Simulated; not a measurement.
# Sn2Si4Yb4, PBE: a self-consistent calculation at fixed positions

Program: an electronic-structure code (development build), plane waves with its own PAW datasets. The cell is a known structure type with other elements put in, then strained and with its atoms displaced. It was generated, and needn't be a real material.

## Input

Lengths are in Å, energies in eV and positions fractional. Keys for the starting density, mixing and convergence are left out.

```yaml
crystal:
  lattice:
    - [6.874027, -0.042519, -0.031216]
    - [-0.042519, 7.18222, 0.026483]
    - [-0.0195, 0.016543, 4.385506]
  atoms:
    - { symbol: Sn, position: [0.989722, 0.008981, 0.986134] }
    - { symbol: Sn, position: [0.488759, 0.493572, 0.001247] }
    - { symbol: Si, position: [0.372262, 0.871576, 0.000342] }
    - { symbol: Si, position: [0.128135, 0.372292, 0.003546] }
    - { symbol: Si, position: [0.628627, 0.118066, 0.994737] }
    - { symbol: Si, position: [0.874858, 0.622343, 0.006569] }
    - { symbol: Yb, position: [0.174979, 0.676398, 0.496162] }
    - { symbol: Yb, position: [0.332732, 0.179379, 0.514164] }
    - { symbol: Yb, position: [0.825492, 0.326518, 0.503397] }
    - { symbol: Yb, position: [0.682514, 0.820495, 0.505578] }
kpoints:
  mp_grid: { grid: [3, 3, 4], shift: [0.0, 0.5, 0.0] }
magnetization:
  spin_polarized: false
scf:
  occupations: { method: fermi_dirac }
  lower_state_search: "off"
hamiltonian:
  pseudopotentials: { kind: paw }
  xc: pbe
basis:
  ecutwfc: 420
```

## Result

- Free energy: -69776.9418 eV per cell, -6977.6942 eV per atom (its zero depends on the PAW datasets)
- Energy extrapolated to zero smearing: -69776.7479 eV per cell
- Valence electrons: 140
- k-points at the start of the run: 19
- Spin: not polarised

Electrons near each atom are the smooth valence density's integral over a sphere (radii in Å: Sn 1.40, Si 1.40, Yb 1.40). The spheres may overlap, only waves up to 11 Å⁻¹ are summed, and the values aren't ionic charges.

| Atom | Electrons |
|---|---|
| Sn 1 | 12.35 |
| Sn 2 | 12.34 |
| Si 3 | 3.34 |
| Si 4 | 3.41 |
| Si 5 | 3.41 |
| Si 6 | 3.35 |
| Yb 7 | 22.10 |
| Yb 8 | 22.09 |
| Yb 9 | 22.10 |
| Yb 10 | 22.09 |

Long-wave Fourier components of the smooth valence density, as its integral over the cell times exp(-iG·r), in electrons:

| h k l | d, Å | Re | Im |
|---|---|---|---|
| 0 1 0 | 7.182 | -1.08 | -0.94 |
| 1 0 0 | 6.873 | 0.11 | 0.82 |
| 1 -1 0 | 4.996 | 1.15 | 0.35 |
| 1 1 0 | 4.936 | 0.30 | 2.98 |
| 0 0 1 | 4.385 | -48.4 | 3.15 |
| 0 1 1 | 3.755 | 2.72 | 0.95 |
| 0 1 -1 | 3.731 | -0.81 | -3.13 |
| 1 0 -1 | 3.712 | -0.10 | -0.59 |
| 1 0 1 | 3.682 | -0.09 | -1.22 |
| 0 2 0 | 3.591 | -25.3 | 0.08 |
| 2 0 0 | 3.437 | -23.5 | 4.52 |
| 1 -1 -1 | 3.315 | 27.8 | 0.69 |
| 1 1 -1 | 3.280 | 28.5 | 1.00 |
| 1 -1 1 | 3.277 | 29.0 | 4.61 |

This state isn't known to be the ground state.
